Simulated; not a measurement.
# ErNiSb, PBE with spin-orbit coupling: a self-consistent calculation at fixed positions

Program: an electronic-structure code (development build), plane waves with its own PAW datasets. The cell matches entry 1524278 of the Crystallography Open Database, at 0.974 times its volume per atom.

## Input

Lengths are in Å, energies in eV and positions fractional. Keys for the starting density, mixing and convergence are left out.

```yaml
crystal:
  lattice:
    - [0.0, 3.1078502, 3.1078502]
    - [3.1078502, 0.0, 3.1078502]
    - [3.1078502, 3.1078502, 0.0]
  atoms:
    - { symbol: Er, position: [0.5, 0.5, 0.5], spin: 3, spin_axis: [0.0, 0.70711, 0.70711] }
    - { symbol: Ni, position: [0.25, 0.25, 0.25], spin: 2, spin_axis: [0.0, 0.70711, 0.70711] }
    - { symbol: Sb, position: [0.0, 0.0, 0.0] }
kpoints:
  mp_grid: { grid: [5, 5, 5], shift: [0.0, 0.0, 0.0] }
magnetization:
  noncollinear: true
  spin_orbit: true
scf:
  occupations: { method: fermi_dirac, width: 0.0125 }
hamiltonian:
  pseudopotentials: { kind: paw_fr }
  xc: pbe
basis:
  ecutwfc: 420
```

## Result

- Free energy: -24430.5612 eV per cell, -8143.5204 eV per atom (its zero depends on the PAW datasets)
- Energy extrapolated to zero smearing: -24430.5595 eV per cell
- Valence electrons: 55
- k-points at the start of the run: 45
- Spin: spinor wavefunctions
- Total spin moment of the cell: about (0.0, 1.8, 1.8) μB

Electrons near each atom are the smooth valence density's integral over a sphere (radii in Å: Er 1.40, Ni 1.38, Sb 1.40). The spheres may overlap, only waves up to 11 Å⁻¹ are summed, and the values aren't ionic charges. The spin moments are the program's own, under a smooth weight round each atom that overlaps its neighbours', so an atom can show some of a neighbour's spin and they needn't add up to the total.

| Atom | Electrons | Spin moment (x, y, z), μB |
|---|---|---|
| Er 1 | 20.06 | 0.00, 1.65, 1.65 |
| Ni 2 | 17.89 | 0.00, 0.09, 0.09 |
| Sb 3 | 13.28 | 0.00, 0.01, 0.01 |

Long-wave Fourier components of the smooth valence density, as its integral over the cell times exp(-iG·r), in electrons:

| h k l | d, Å | Re | Im |
|---|---|---|---|
| 1 1 1 | 3.589 | -5.88 | 14.8 |
| 0 0 1 | 3.589 | -5.88 | -14.8 |
| 0 1 0 | 3.589 | -5.88 | -14.8 |
| 1 0 0 | 3.589 | -5.88 | -14.8 |
| 0 1 1 | 3.108 | 10.1 | 0.00 |
| 1 0 1 | 3.108 | 10.1 | 0.00 |
| 1 1 0 | 3.108 | 10.1 | 0.00 |
| 1 2 1 | 2.198 | 29.0 | 0.00 |
| 2 1 1 | 2.198 | 29.0 | 0.00 |
| 0 1 -1 | 2.198 | 29.0 | 0.00 |
| 1 0 -1 | 2.198 | 29.0 | 0.00 |
| 1 1 2 | 2.198 | 29.0 | 0.00 |
| 1 -1 0 | 2.198 | 29.0 | 0.00 |
| 0 1 2 | 1.874 | -4.02 | 9.82 |

A later search on this cell and these settings reached a state 16 meV per atom lower, so the state above isn't the ground state. An open f shell has many self-consistent states, and a run often ends in a higher one.
